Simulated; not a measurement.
# Gd4O4Se, r2SCAN: a self-consistent calculation at fixed positions

Program: an electronic-structure code (development build), plane waves with its own PAW datasets. The cell is a crystal's, with a point defect. It was generated, and needn't be a real material.

## Input

Lengths are in Å, energies in eV and positions fractional. Keys for the starting density, mixing and convergence are left out.

```yaml
crystal:
  lattice:
    - [-3.013298, 2.904278, 5.739511]
    - [2.849199, -3.026702, 5.718673]
    - [2.830179, 2.864421, -0.071631]
  atoms:
    - { symbol: Gd, position: [0.991085, 0.004269, 0.999087], spin: 7.0 }
    - { symbol: Gd, position: [0.991989, 0.500875, 0.526545], spin: 7.0 }
    - { symbol: Gd, position: [0.500829, 0.991337, 0.492144], spin: 7.0 }
    - { symbol: Gd, position: [0.501371, 0.49917, 0.002449], spin: 7.0 }
    - { symbol: O, position: [0.129161, 0.115082, 0.503468] }
    - { symbol: O, position: [0.131503, 0.622017, 0.002628] }
    - { symbol: O, position: [0.624244, 0.126258, 0.989401] }
    - { symbol: O, position: [0.632495, 0.618255, 0.523671] }
    - { symbol: Se, position: [0.186704, 0.267972, 0.985013] }
kpoints:
  mp_grid: { grid: [3, 3, 5], shift: [0.5, 0.0, 0.5] }
magnetization:
  spin_polarized: true
scf:
  occupations: { method: fermi_dirac }
hamiltonian:
  pseudopotentials: { kind: paw }
  xc: r2scan
basis:
  ecutwfc: 500
```

## Result

- Free energy: -45147.2802 eV per cell, -5016.3645 eV per atom (its zero depends on the PAW datasets)
- Energy extrapolated to zero smearing: -45147.2285 eV per cell
- Valence electrons: 112
- k-points at the start of the run: 23
- Spin: collinear
- Total spin moment of the cell: about 29.6 μB

Electrons near each atom are the smooth valence density's integral over a sphere (radii in Å: Gd 1.40, O 0.95, Se 1.40). The spheres may overlap, only waves up to 11 Å⁻¹ are summed, and the values aren't ionic charges. The spin moments are the program's own, from other spheres that don't overlap.

| Atom | Electrons | Spin moment, μB |
|---|---|---|
| Gd 1 | 15.66 | 6.98 |
| Gd 2 | 15.73 | 6.92 |
| Gd 3 | 15.52 | 7.01 |
| Gd 4 | 15.54 | 6.93 |
| O 5 | 5.65 | -0.02 |
| O 6 | 5.61 | -0.03 |
| O 7 | 5.61 | -0.03 |
| O 8 | 5.62 | -0.04 |
| Se 9 | 15.38 | -0.04 |

Long-wave Fourier components of the smooth valence density, as its integral over the cell times exp(-iG·r), in electrons:

| h k l | d, Å | Re | Im |
|---|---|---|---|
| 1 0 0 | 6.758 | 5.70 | -11.9 |
| 0 1 0 | 6.724 | -1.60 | -14.2 |
| 1 1 0 | 5.726 | -13.5 | -4.96 |
| 1 -1 0 | 4.169 | 11.4 | 6.66 |
| 0 0 1 | 4.025 | 13.1 | 3.70 |
| 0 1 -1 | 3.501 | -2.56 | -10.5 |
| 2 1 0 | 3.478 | -7.24 | 9.46 |
| 1 0 -1 | 3.475 | 4.21 | -13.7 |
| 1 2 0 | 3.464 | -1.53 | 10.9 |
| 1 0 1 | 3.441 | 4.48 | -8.67 |
| 0 1 1 | 3.408 | -0.56 | -15.4 |
| 2 0 0 | 3.379 | 36.2 | -25.8 |
| 0 2 0 | 3.362 | 35.0 | -16.1 |
| 1 1 -1 | 3.349 | 33.0 | 19.9 |

This state isn't known to be the ground state.
